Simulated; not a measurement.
# CuPrF2, PBE: a self-consistent calculation at fixed positions

Program: an electronic-structure code (development build), plane waves with its own PAW datasets. The cell is a known structure type with other elements put in, at an estimated volume. It was generated, and needn't be a real material.

## Input

Lengths are in Å, energies in eV and positions fractional. Keys for the starting density, mixing and convergence are left out.

```yaml
crystal:
  lattice:
    - [1.984911, 3.437961, 0.0]
    - [-1.984911, 3.437961, 0.0]
    - [0.0, -2.291974, 6.030604]
  atoms:
    - { symbol: Cu, position: [0.0, 0.0, 0.0] }
    - { symbol: Pr, position: [0.5, 0.5, 0.5] }
    - { symbol: F, position: [0.108, 0.108, 0.324] }
    - { symbol: F, position: [0.892, 0.892, 0.676] }
kpoints:
  mp_grid: { grid: [5, 5, 3], shift: [0.0, 0.0, 0.5] }
magnetization:
  spin_polarized: false
scf:
  occupations: { method: gaussian, width: 0.0673 }
  lower_state_search: "off"
hamiltonian:
  pseudopotentials: { kind: paw }
  xc: pbe
basis:
  ecutwfc: 420
```

## Result

- Free energy: -15176.9797 eV per cell, -3794.2449 eV per atom (its zero depends on the PAW datasets)
- Energy extrapolated to zero smearing: -15176.9545 eV per cell
- Valence electrons: 46
- k-points at the start of the run: 24
- Spin: not polarised

Electrons near each atom are the smooth valence density's integral over a sphere (radii in Å: Cu 1.40, Pr 1.40, F 0.96). The spheres may overlap, only waves up to 11 Å⁻¹ are summed, and the values aren't ionic charges.

| Atom | Electrons |
|---|---|
| Cu 1 | 18.38 |
| Pr 2 | 10.40 |
| F 3 | 6.73 |
| F 4 | 6.73 |

Long-wave Fourier components of the smooth valence density, as its integral over the cell times exp(-iG·r), in electrons:

| h k l | d, Å | Re | Im |
|---|---|---|---|
| 0 0 1 | 6.031 | 1.77 | 0.00 |
| 0 1 0 | 3.377 | 17.6 | 0.00 |
| 1 0 0 | 3.377 | 17.6 | 0.00 |
| 1 1 -1 | 3.377 | 17.6 | 0.00 |
| 0 1 -1 | 3.214 | 23.5 | 0.00 |
| 1 0 -1 | 3.214 | 23.5 | 0.00 |
| 1 1 0 | 3.214 | 23.5 | 0.00 |
| 0 0 2 | 3.015 | 14.0 | 0.00 |
| 1 1 -2 | 2.737 | 9.50 | 0.00 |
| 0 1 1 | 2.737 | 9.50 | 0.00 |
| 1 0 1 | 2.737 | 9.50 | 0.00 |
| 0 1 -2 | 2.492 | -0.49 | 0.00 |
| 1 0 -2 | 2.492 | -0.49 | 0.00 |
| 1 1 1 | 2.492 | -0.49 | 0.00 |

This state isn't known to be the ground state.
